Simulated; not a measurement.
# Hg2Yb, PBE: a self-consistent calculation at fixed positions

Program: an electronic-structure code (development build), plane waves with its own PAW datasets. The cell is strained, with displaced atoms. It was generated, and needn't be a real material.

## Input

Lengths are in Å, energies in eV and positions fractional. Keys for the starting density, mixing and convergence are left out.

```yaml
crystal:
  lattice:
    - [2.518325, 4.165011, -0.086178]
    - [-2.415996, 4.105931, 0.045858]
    - [-0.095305, -0.016803, 3.587757]
  atoms:
    - { symbol: Hg, position: [0.315846, 0.321681, 0.458355] }
    - { symbol: Hg, position: [0.659598, 0.657664, 0.511059] }
    - { symbol: Yb, position: [0.007694, 0.016708, 0.96947] }
kpoints:
  mp_grid: { grid: [4, 4, 5], shift: [0.0, 0.0, 0.5] }
magnetization:
  spin_polarized: false
scf:
  occupations: { method: gaussian, width: 0.1756 }
hamiltonian:
  pseudopotentials: { kind: paw }
  xc: pbe
basis:
  ecutwfc: 420
```

## Result

- Free energy: -41422.9999 eV per cell, -13807.6666 eV per atom (its zero depends on the PAW datasets)
- Energy extrapolated to zero smearing: -41422.9795 eV per cell
- Valence electrons: 64
- k-points at the start of the run: 42
- Spin: not polarised

Electrons near each atom are the smooth valence density's integral over a sphere (radii in Å: Hg 1.40, Yb 1.40). The spheres may overlap, only waves up to 11 Å⁻¹ are summed, and the values aren't ionic charges.

| Atom | Electrons |
|---|---|
| Hg 1 | 18.70 |
| Hg 2 | 18.69 |
| Yb 3 | 22.01 |

Long-wave Fourier components of the smooth valence density, as the integral over the cell of the density times exp(-iG·r), in electrons:

| h k l | d, Å | Re | Im |
|---|---|---|---|
| 1 0 0 | 4.279 | 4.65 | -2.09 |
| 0 1 0 | 4.189 | 3.87 | -3.03 |
| 1 1 0 | 4.134 | 2.58 | -5.29 |
| 0 0 1 | 3.584 | -10.2 | 0.75 |
| 1 0 -1 | 2.818 | 29.8 | -4.04 |
| 0 1 1 | 2.780 | 23.5 | 2.65 |
| 1 1 -1 | 2.720 | 23.4 | -4.81 |
| 1 1 1 | 2.697 | 30.0 | 4.17 |
| 1 0 1 | 2.681 | 22.2 | 3.43 |
| 0 1 -1 | 2.670 | 28.7 | -4.90 |
| 1 -1 0 | 2.464 | 34.9 | 1.06 |
| 2 1 0 | 2.430 | 33.6 | 1.51 |
| 1 2 0 | 2.381 | 32.8 | 0.45 |
| 2 0 0 | 2.139 | 3.37 | -2.70 |

This state isn't known to be the ground state.
